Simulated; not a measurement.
# LaRbO2, PBEsol: a self-consistent calculation at fixed positions

Program: an electronic-structure code (development build), plane waves with its own PAW datasets. The cell is strained, with displaced atoms. It was generated, and needn't be a real material.

## Input

Lengths are in Å, energies in eV and positions fractional. Keys for the starting density, mixing and convergence are left out.

```yaml
crystal:
  lattice:
    - [3.61806, -0.002093, 0.076377]
    - [-1.810843, 3.275585, 0.027406]
    - [0.134938, -2.050404, 6.732568]
  atoms:
    - { symbol: La, position: [0.522638, 0.018257, 0.480368] }
    - { symbol: Rb, position: [0.991268, 0.060712, 0.033404] }
    - { symbol: O, position: [0.309477, 0.520766, 0.664214] }
    - { symbol: O, position: [0.816773, 0.570056, 0.339858] }
kpoints:
  mp_grid: { grid: [6, 6, 3], shift: [0.5, 0.0, 0.0] }
magnetization:
  spin_polarized: false
scf:
  occupations: { method: fermi_dirac, width: 0.0103 }
  lower_state_search: "off"
hamiltonian:
  pseudopotentials: { kind: paw }
  xc: pbesol
basis:
  ecutwfc: 420
```

## Result

- Free energy: -10504.7687 eV per cell, -2626.1922 eV per atom (its zero depends on the PAW datasets)
- Energy extrapolated to zero smearing: -10504.7687 eV per cell
- Valence electrons: 32
- k-points at the start of the run: 54
- Spin: not polarised

Electrons near each atom are the smooth valence density's integral over a sphere (radii in Å: La 1.40, Rb 1.40, O 0.95). The spheres may overlap, only waves up to 11 Å⁻¹ are summed, and the values aren't ionic charges.

| Atom | Electrons |
|---|---|
| La 1 | 8.42 |
| Rb 2 | 7.48 |
| O 3 | 5.58 |
| O 4 | 5.68 |

Long-wave Fourier components of the smooth valence density, as the integral over the cell of the density times exp(-iG·r), in electrons:

| h k l | d, Å | Re | Im |
|---|---|---|---|
| 0 0 1 | 6.768 | -7.60 | -2.47 |
| 0 0 2 | 3.384 | 4.58 | -0.58 |
| 0 1 -1 | 3.211 | 3.64 | -0.71 |
| 0 1 0 | 3.151 | -0.48 | 0.49 |
| 1 0 0 | 3.151 | 0.28 | 0.80 |
| 1 -1 0 | 3.122 | 0.86 | 1.82 |
| 1 -1 1 | 3.039 | -0.09 | 2.40 |
| 1 0 -1 | 2.973 | 0.58 | 2.96 |
| 1 0 1 | 2.752 | 13.8 | -3.51 |
| 0 1 -2 | 2.702 | 11.6 | -2.35 |
| 1 -1 -1 | 2.668 | 12.6 | 0.96 |
| 0 1 1 | 2.599 | 4.69 | -3.44 |
| 1 -1 2 | 2.518 | 6.77 | -1.46 |
| 1 0 -2 | 2.431 | 6.39 | -0.06 |

This state isn't known to be the ground state.
